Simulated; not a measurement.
# SiF6N2, a composed functional: a self-consistent calculation at fixed positions

Program: an electronic-structure code (development build), plane waves with its own PAW datasets. The cell is strained, with displaced atoms. It was generated, and needn't be a real material.

## Input

Lengths are in Å, energies in eV and positions fractional. Keys for the starting density, mixing and convergence are left out.

```yaml
crystal:
  lattice:
    - [5.768643, -0.039392, 0.005124]
    - [-2.918436, 4.974437, -0.016658]
    - [0.004243, -0.013479, 4.75613]
  atoms:
    - { symbol: Si, position: [0.996224, 0.000277, 0.98782] }
    - { symbol: F, position: [0.127356, 0.872677, 0.203427] }
    - { symbol: F, position: [0.143855, 0.258868, 0.211794] }
    - { symbol: F, position: [0.709631, 0.851548, 0.22464] }
    - { symbol: F, position: [0.859863, 0.148092, 0.773925] }
    - { symbol: F, position: [0.258969, 0.14275, 0.803226] }
    - { symbol: F, position: [0.873635, 0.738807, 0.800684] }
    - { symbol: "N", position: [0.342848, 0.667695, 0.237339] }
    - { symbol: "N", position: [0.682826, 0.338706, 0.742323] }
kpoints:
  mp_grid: { grid: [4, 4, 4], shift: [0.0, 0.0, 0.0] }
magnetization:
  spin_polarized: false
scf:
  occupations: { method: tetrahedron }
  lower_state_search: "off"
hamiltonian:
  pseudopotentials: { kind: paw }
  xc:
    exchange: { pbe: { weight: 1.0, kappa: 1.153, mu: 0.1052 } }
    correlation: pbe
total_charge: 1
basis:
  ecutwfc: 420
```

## Result

- Free energy: -6139.3330 eV per cell, -682.1481 eV per atom (its zero depends on the PAW datasets)
- Valence electrons: 55
- k-points at the start of the run: 36
- Spin: not polarised

Electrons near each atom are the smooth valence density's integral over a sphere (radii in Å: Si 1.40, F 0.96, N 1.02). The spheres may overlap, only waves up to 11 Å⁻¹ are summed, and the values aren't ionic charges.

| Atom | Electrons |
|---|---|
| Si 1 | 8.72 |
| F 2 | 6.69 |
| F 3 | 6.67 |
| F 4 | 6.58 |
| F 5 | 6.61 |
| F 6 | 6.76 |
| F 7 | 6.75 |
| N 8 | 3.83 |
| N 9 | 3.82 |

Long-wave Fourier components of the smooth valence density, as its integral over the cell times exp(-iG·r), in electrons:

| h k l | d, Å | Re | Im |
|---|---|---|---|
| 1 -1 0 | 5.015 | 14.2 | 0.11 |
| 1 0 0 | 4.956 | 13.3 | -0.12 |
| 0 1 0 | 4.954 | 13.2 | -0.34 |
| 0 0 1 | 4.756 | 11.4 | -0.05 |
| 1 -1 1 | 3.458 | 15.4 | -2.93 |
| 1 -1 -1 | 3.443 | -5.17 | -0.07 |
| 0 1 -1 | 3.441 | -7.38 | 1.03 |
| 1 0 -1 | 3.434 | 15.8 | -3.46 |
| 1 0 1 | 3.429 | -6.66 | 0.06 |
| 0 1 1 | 3.421 | 16.0 | 0.04 |
| 2 -1 0 | 2.884 | -0.18 | -4.92 |
| 1 -2 0 | 2.883 | 0.36 | -0.56 |
| 1 1 0 | 2.849 | -0.54 | -1.53 |
| 2 -2 0 | 2.507 | -11.6 | -1.88 |

This state isn't known to be the ground state.
